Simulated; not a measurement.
# Pd2LaAl3, a composed functional: a self-consistent calculation at fixed positions

Program: an electronic-structure code (development build), plane waves with its own PAW datasets. The cell is strained, with displaced atoms. It was generated, and needn't be a real material.

## Input

Lengths are in Å, energies in eV and positions fractional. Keys for the starting density, mixing and convergence are left out.

```yaml
crystal:
  lattice:
    - [5.413462, -0.047789, 0.059264]
    - [-2.748118, 4.921725, 0.023161]
    - [0.045476, 0.046778, 4.296278]
  atoms:
    - { symbol: Pd, position: [0.313616, 0.635434, 0.026628] }
    - { symbol: Pd, position: [0.618209, 0.297459, 0.990529] }
    - { symbol: La, position: [0.008384, 0.968583, 0.991778] }
    - { symbol: Al, position: [0.513575, 0.008601, 0.487026] }
    - { symbol: Al, position: [0.471669, 0.48595, 0.541404] }
    - { symbol: Al, position: [0.98965, 0.461307, 0.541249] }
kpoints:
  mp_grid: { grid: [4, 4, 4], shift: [0.0, 0.5, 0.5] }
magnetization:
  spin_polarized: false
scf:
  occupations: { method: fermi_dirac }
  lower_state_search: "off"
hamiltonian:
  pseudopotentials: { kind: paw }
  xc: { exchange: { rpw86: 0.43, rpbe: 0.57 }, correlation: lda }
basis:
  ecutwfc: 420
```

## Result

- Free energy: -22116.2953 eV per cell, -3686.0492 eV per atom (its zero depends on the PAW datasets)
- Energy extrapolated to zero smearing: -22116.2567 eV per cell
- Valence electrons: 56
- k-points at the start of the run: 32
- Spin: not polarised

Electrons near each atom are the smooth valence density's integral over a sphere (radii in Å: Pd 1.40, La 1.40, Al 1.40). The spheres may overlap, only waves up to 11 Å⁻¹ are summed, and the values aren't ionic charges.

| Atom | Electrons |
|---|---|
| Pd 1 | 17.46 |
| Pd 2 | 17.51 |
| La 3 | 8.26 |
| Al 4 | 2.23 |
| Al 5 | 2.30 |
| Al 6 | 2.27 |

Long-wave Fourier components of the smooth valence density, as the integral over the cell of the density times exp(-iG·r), in electrons:

| h k l | d, Å | Re | Im |
|---|---|---|---|
| 0 1 0 | 4.896 | -9.00 | -2.35 |
| 1 -1 0 | 4.772 | -7.78 | -1.29 |
| 1 0 0 | 4.702 | -11.4 | -4.09 |
| 0 0 1 | 4.295 | 31.0 | -0.59 |
| 0 1 1 | 3.264 | -4.29 | -0.53 |
| 1 0 1 | 3.219 | -11.0 | -2.58 |
| 1 -1 1 | 3.206 | -3.06 | -0.64 |
| 0 1 -1 | 3.194 | -8.89 | -2.41 |
| 1 -1 -1 | 3.179 | -8.12 | -2.34 |
| 1 0 -1 | 3.125 | -6.35 | -3.57 |
| 1 -2 0 | 2.817 | 24.4 | -6.31 |
| 1 1 0 | 2.774 | 22.8 | 9.55 |
| 2 -1 0 | 2.706 | 23.4 | 3.51 |
| 0 2 0 | 2.448 | -6.52 | -3.12 |

This state isn't known to be the ground state.
